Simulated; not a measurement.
# C4Zn8, a composed functional: a self-consistent calculation at fixed positions

Program: an electronic-structure code (development build), plane waves with its own PAW datasets. The cell is a known structure type with other elements put in, at an estimated volume. It was generated, and needn't be a real material.

## Input

Lengths are in Å, energies in eV and positions fractional. Keys for the starting density, mixing and convergence are left out.

```yaml
crystal:
  lattice:
    - [9.279448, 0.0, 0.0]
    - [0.0, 5.120333, 0.0]
    - [0.0, 0.0, 2.716364]
  atoms:
    - { symbol: C, position: [0.11, 0.395, 0.25] }
    - { symbol: C, position: [0.89, 0.605, 0.75] }
    - { symbol: C, position: [0.61, 0.105, 0.75] }
    - { symbol: C, position: [0.39, 0.895, 0.25] }
    - { symbol: Zn, position: [0.0655, 0.8295, 0.25] }
    - { symbol: Zn, position: [0.9345, 0.1705, 0.75] }
    - { symbol: Zn, position: [0.5655, 0.6705, 0.75] }
    - { symbol: Zn, position: [0.4345, 0.3295, 0.25] }
    - { symbol: Zn, position: [0.715, 0.352, 0.25] }
    - { symbol: Zn, position: [0.285, 0.648, 0.75] }
    - { symbol: Zn, position: [0.215, 0.148, 0.75] }
    - { symbol: Zn, position: [0.785, 0.852, 0.25] }
kpoints:
  mp_grid: { grid: [2, 4, 7], shift: [0.0, 0.0, 0.5] }
magnetization:
  spin_polarized: false
scf:
  occupations: { method: fermi_dirac }
  lower_state_search: "off"
hamiltonian:
  pseudopotentials: { kind: paw }
  xc: { exchange: slater, correlation: pbe }
basis:
  ecutwfc: 420
```

## Result

- Free energy: -26643.1766 eV per cell, -2220.2647 eV per atom (its zero depends on the PAW datasets)
- Energy extrapolated to zero smearing: -26643.1102 eV per cell
- Valence electrons: 112
- k-points at the start of the run: 24
- Spin: not polarised

Electrons near each atom are the smooth valence density's integral over a sphere (radii in Å: C 1.06, Zn 1.40). The spheres may overlap, only waves up to 11 Å⁻¹ are summed, and the values aren't ionic charges.

| Atom | Electrons |
|---|---|
| C 1 | 3.41 |
| C 2 | 3.41 |
| C 3 | 3.41 |
| C 4 | 3.41 |
| Zn 5 | 11.69 |
| Zn 6 | 11.69 |
| Zn 7 | 11.69 |
| Zn 8 | 11.69 |
| Zn 9 | 11.91 |
| Zn 10 | 11.91 |
| Zn 11 | 11.91 |
| Zn 12 | 11.91 |

Long-wave Fourier components of the smooth valence density, as its integral over the cell times exp(-iG·r), in electrons:

| h k l | d, Å | Re | Im |
|---|---|---|---|
| 2 0 0 | 4.640 | -6.67 | 0.00 |
| 1 1 0 | 4.483 | 15.2 | 0.00 |
| 1 -1 0 | 4.483 | 15.2 | 0.00 |
| 2 1 0 | 3.438 | 4.66 | 0.00 |
| 2 -1 0 | 3.438 | -4.66 | 0.00 |
| 3 1 0 | 2.648 | -3.64 | 0.00 |
| 3 -1 0 | 2.648 | -3.64 | 0.00 |
| 1 0 1 | 2.607 | 13.0 | 0.00 |
| 1 0 -1 | 2.607 | -13.0 | 0.00 |
| 0 2 0 | 2.560 | -23.3 | 0.00 |
| 1 2 0 | 2.468 | -13.6 | 0.00 |
| 1 -2 0 | 2.468 | 13.6 | 0.00 |
| 1 1 1 | 2.323 | 25.0 | 0.00 |
| 1 1 -1 | 2.323 | -25.0 | 0.00 |

This state isn't known to be the ground state.
